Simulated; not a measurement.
# As4Th4, r2SCAN with spin-orbit coupling: a self-consistent calculation at fixed positions

Program: an electronic-structure code (development build), plane waves with its own PAW datasets. The cell is a known structure type with other elements put in, at an estimated volume. It was generated, and needn't be a real material.

## Input

Lengths are in Å, energies in eV and positions fractional. Keys for the starting density, mixing and convergence are left out.

```yaml
crystal:
  lattice:
    - [7.505377, 0.0, 0.0]
    - [0.0, 4.732663, 0.0]
    - [0.0, 0.0, 6.06311]
  atoms:
    - { symbol: As, position: [0.03, 0.25, 0.63] }
    - { symbol: As, position: [0.47, 0.75, 0.13] }
    - { symbol: As, position: [0.53, 0.25, 0.87] }
    - { symbol: As, position: [0.97, 0.75, 0.37] }
    - { symbol: Th, position: [0.18, 0.25, 0.124] }
    - { symbol: Th, position: [0.32, 0.75, 0.624] }
    - { symbol: Th, position: [0.68, 0.25, 0.376] }
    - { symbol: Th, position: [0.82, 0.75, 0.876] }
kpoints:
  mp_grid: { grid: [3, 4, 3], shift: [0.0, 0.5, 0.5] }
magnetization:
  noncollinear: true
  spin_orbit: true
scf:
  occupations: { method: fermi_dirac }
hamiltonian:
  pseudopotentials: { kind: paw_fr }
  xc: r2scan
basis:
  ecutwfc: 500
```

## Result

- Free energy: -72308.3369 eV per cell, -9038.5421 eV per atom (its zero depends on the PAW datasets)
- Energy extrapolated to zero smearing: -72308.2396 eV per cell
- Valence electrons: 108
- k-points at the start of the run: 8
- Spin: spinor wavefunctions, with every site's spin moment under 0.01 μB

Electrons near each atom are the smooth valence density's integral over a sphere (radii in Å: As 1.40, Th 1.40). The spheres may overlap, only waves up to 11 Å⁻¹ are summed, and the values aren't ionic charges.

| Atom | Electrons |
|---|---|
| As 1 | 14.18 |
| As 2 | 14.18 |
| As 3 | 14.18 |
| As 4 | 14.18 |
| Th 5 | 8.44 |
| Th 6 | 8.44 |
| Th 7 | 8.44 |
| Th 8 | 8.44 |

Long-wave Fourier components of the smooth valence density, as its integral over the cell times exp(-iG·r), in electrons:

| h k l | d, Å | Re | Im |
|---|---|---|---|
| 1 0 1 | 4.716 | -25.0 | 0.00 |
| 1 0 -1 | 4.716 | -25.0 | 0.00 |
| 2 0 0 | 3.753 | 28.7 | 0.00 |
| 0 1 1 | 3.731 | 18.0 | 0.00 |
| 0 1 -1 | 3.731 | -18.0 | 0.00 |
| 1 1 1 | 3.341 | -6.21 | 0.00 |
| 1 1 -1 | 3.341 | -6.21 | 0.00 |
| 1 -1 1 | 3.341 | 6.21 | 0.00 |
| 1 -1 -1 | 3.341 | 6.21 | 0.00 |
| 2 0 1 | 3.191 | 2.33 | 0.00 |
| 2 0 -1 | 3.191 | -2.33 | 0.00 |
| 0 0 2 | 3.032 | -2.51 | 0.00 |
| 2 1 0 | 2.941 | -25.6 | 0.00 |
| 2 -1 0 | 2.941 | 25.6 | 0.00 |

This state isn't known to be the ground state.
